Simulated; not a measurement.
# Au4Sn16Ni4, a composed functional: a self-consistent calculation at fixed positions

Program: an electronic-structure code (development build), plane waves with its own PAW datasets. The cell is a crystal's, with a point defect. It was generated, and needn't be a real material.

## Input

Lengths are in Å, energies in eV and positions fractional. Keys for the starting density, mixing and convergence are left out.

```yaml
crystal:
  lattice:
    - [9.069491, -0.009709, -0.000453]
    - [2.276609, -8.681687, 0.011742]
    - [0.000366, 0.010058, -7.326663]
  atoms:
    - { symbol: Au, position: [0.158195, 0.254771, 0.721129] }
    - { symbol: Au, position: [0.680419, 0.221922, 0.771719] }
    - { symbol: Au, position: [0.313493, 0.787395, 0.257821] }
    - { symbol: Au, position: [0.810851, 0.766108, 0.250855] }
    - { symbol: Sn, position: [0.385898, 0.541269, 0.760376] }
    - { symbol: Ni, position: [0.860381, 0.541926, 0.745926] }
    - { symbol: Ni, position: [0.126335, 0.464955, 0.239118] }
    - { symbol: Ni, position: [0.631244, 0.441227, 0.238074] }
    - { symbol: Ni, position: [0.080186, 0.625219, 0.955034] }
    - { symbol: Sn, position: [0.60318, 0.623452, 0.945698] }
    - { symbol: Sn, position: [0.403504, 0.36734, 0.445969] }
    - { symbol: Sn, position: [0.898656, 0.377561, 0.459723] }
    - { symbol: Sn, position: [0.413858, 0.363567, 0.067118] }
    - { symbol: Sn, position: [0.915422, 0.384645, 0.066984] }
    - { symbol: Sn, position: [0.104529, 0.614125, 0.571571] }
    - { symbol: Sn, position: [0.595794, 0.621774, 0.56408] }
    - { symbol: Sn, position: [0.297704, 0.846836, 0.763123] }
    - { symbol: Sn, position: [0.789398, 0.857768, 0.762769] }
    - { symbol: Sn, position: [0.210049, 0.149998, 0.25879] }
    - { symbol: Sn, position: [0.707278, 0.144498, 0.256305] }
    - { symbol: Sn, position: [0.998787, 0.993351, 0.010704] }
    - { symbol: Sn, position: [0.501853, 0.988641, 0.986436] }
    - { symbol: Sn, position: [0.003547, 0.993564, 0.511422] }
    - { symbol: Sn, position: [0.485868, 0.014274, 0.504207] }
kpoints:
  mp_grid: { grid: [2, 2, 3], shift: [0.0, 0.0, 0.0] }
magnetization:
  spin_polarized: false
scf:
  occupations: { method: gaussian, width: 0.0226 }
  lower_state_search: "off"
hamiltonian:
  pseudopotentials: { kind: paw }
  xc:
    exchange: { pbe: { weight: 1.0, kappa: 0.527, mu: 0.1892 } }
    correlation: lyp
basis:
  ecutwfc: 420
```

## Result

- Free energy: -171403.0859 eV per cell, -7141.7952 eV per atom (its zero depends on the PAW datasets)
- Energy extrapolated to zero smearing: -171403.0837 eV per cell
- Valence electrons: 372
- k-points at the start of the run: 8
- Spin: not polarised

Electrons near each atom are the smooth valence density's integral over a sphere (radii in Å: Au 1.40, Sn 1.40, Ni 1.38). The spheres may overlap, only waves up to 11 Å⁻¹ are summed, and the values aren't ionic charges.

| Atom | Electrons |
|---|---|
| Au 1 | 17.69 |
| Au 2 | 17.71 |
| Au 3 | 17.67 |
| Au 4 | 17.64 |
| Sn 5 | 12.68 |
| Ni 6 | 17.61 |
| Ni 7 | 17.54 |
| Ni 8 | 17.62 |
| Ni 9 | 17.21 |
| Sn 10 | 12.40 |
| Sn 11 | 12.33 |
| Sn 12 | 12.26 |
| Sn 13 | 12.34 |
| Sn 14 | 12.25 |
| Sn 15 | 12.23 |
| Sn 16 | 12.37 |
| Sn 17 | 12.29 |
| Sn 18 | 12.19 |
| Sn 19 | 12.20 |
| Sn 20 | 12.22 |
| Sn 21 | 12.11 |
| Sn 22 | 12.16 |
| Sn 23 | 12.11 |
| Sn 24 | 12.14 |

Long-wave Fourier components of the smooth valence density, as its integral over the cell times exp(-iG·r), in electrons:

| h k l | d, Å | Re | Im |
|---|---|---|---|
| 1 0 0 | 8.770 | 7.10 | 4.55 |
| 0 1 0 | 8.679 | -47.8 | 0.24 |
| 0 0 1 | 7.327 | 6.26 | -1.79 |
| 1 1 0 | 7.146 | -9.06 | 1.38 |
| 1 0 1 | 5.625 | -3.71 | 8.84 |
| 1 0 -1 | 5.621 | 8.50 | 0.97 |
| 0 1 -1 | 5.606 | 8.85 | 8.36 |
| 0 1 1 | 5.591 | -18.2 | 9.67 |
| 1 -1 0 | 5.508 | -11.0 | -8.58 |
| 1 1 -1 | 5.120 | -2.26 | 12.9 |
| 1 1 1 | 5.112 | 4.57 | 4.75 |
| 1 -1 1 | 4.407 | -11.6 | -5.96 |
| 1 -1 -1 | 4.398 | -4.40 | 1.09 |
| 2 1 0 | 4.390 | -28.0 | 8.87 |

This state isn't known to be the ground state.
